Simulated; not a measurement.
# AuAlTb, PBE: a self-consistent calculation at fixed positions

Program: an electronic-structure code (development build), plane waves with its own PAW datasets. The cell is a known structure type with other elements put in, then strained and with its atoms displaced. It was generated, and needn't be a real material.

## Input

Lengths are in Å, energies in eV and positions fractional. Keys for the starting density, mixing and convergence are left out.

```yaml
crystal:
  lattice:
    - [-0.00473, 3.082155, 3.09154]
    - [3.072985, -0.00696, 3.09377]
    - [3.084241, 3.095641, -0.018216]
  atoms:
    - { symbol: Au, position: [0.237548, 0.257295, 0.267536] }
    - { symbol: Al, position: [1.1e-05, 0.992657, 0.004417] }
    - { symbol: Tb, position: [0.494394, 0.4906, 0.504871] }
kpoints:
  mp_grid: { grid: [5, 5, 5], shift: [0.0, 0.0, 0.5] }
magnetization:
  spin_polarized: false
scf:
  occupations: { method: fermi_dirac }
  lower_state_search: "off"
hamiltonian:
  pseudopotentials: { kind: paw }
  xc: pbe
basis:
  ecutwfc: 420
```

## Result

- Free energy: -23626.2387 eV per cell, -7875.4129 eV per atom (its zero depends on the PAW datasets)
- Energy extrapolated to zero smearing: -23625.8663 eV per cell
- Valence electrons: 41
- k-points at the start of the run: 63
- Spin: not polarised

Electrons near each atom are the smooth valence density's integral over a sphere (radii in Å: Au 1.40, Al 1.40, Tb 1.40). The spheres may overlap, only waves up to 11 Å⁻¹ are summed, and the values aren't ionic charges.

| Atom | Electrons |
|---|---|
| Au 1 | 18.30 |
| Al 2 | 2.24 |
| Tb 3 | 17.23 |

Long-wave Fourier components of the smooth valence density, as its integral over the cell times exp(-iG·r), in electrons:

| h k l | d, Å | Re | Im |
|---|---|---|---|
| 0 0 1 | 3.587 | -13.7 | -12.9 |
| 0 1 0 | 3.569 | -12.8 | -14.1 |
| 1 0 0 | 3.566 | -11.2 | -13.8 |
| 1 1 1 | 3.558 | -11.1 | 12.5 |
| 1 1 0 | 3.102 | 0.45 | 0.76 |
| 1 0 1 | 3.092 | 0.50 | 0.42 |
| 0 1 1 | 3.081 | 0.63 | 2.21 |
| 0 1 -1 | 2.197 | 16.6 | 1.29 |
| 1 0 -1 | 2.192 | 16.5 | 2.08 |
| 1 1 2 | 2.185 | 16.4 | -1.22 |
| 2 1 1 | 2.183 | 16.5 | 0.85 |
| 1 -1 0 | 2.180 | 16.5 | 0.79 |
| 1 2 1 | 2.180 | 16.4 | 0.06 |
| 1 1 -1 | 1.875 | -6.25 | -6.96 |

This state isn't known to be the ground state.
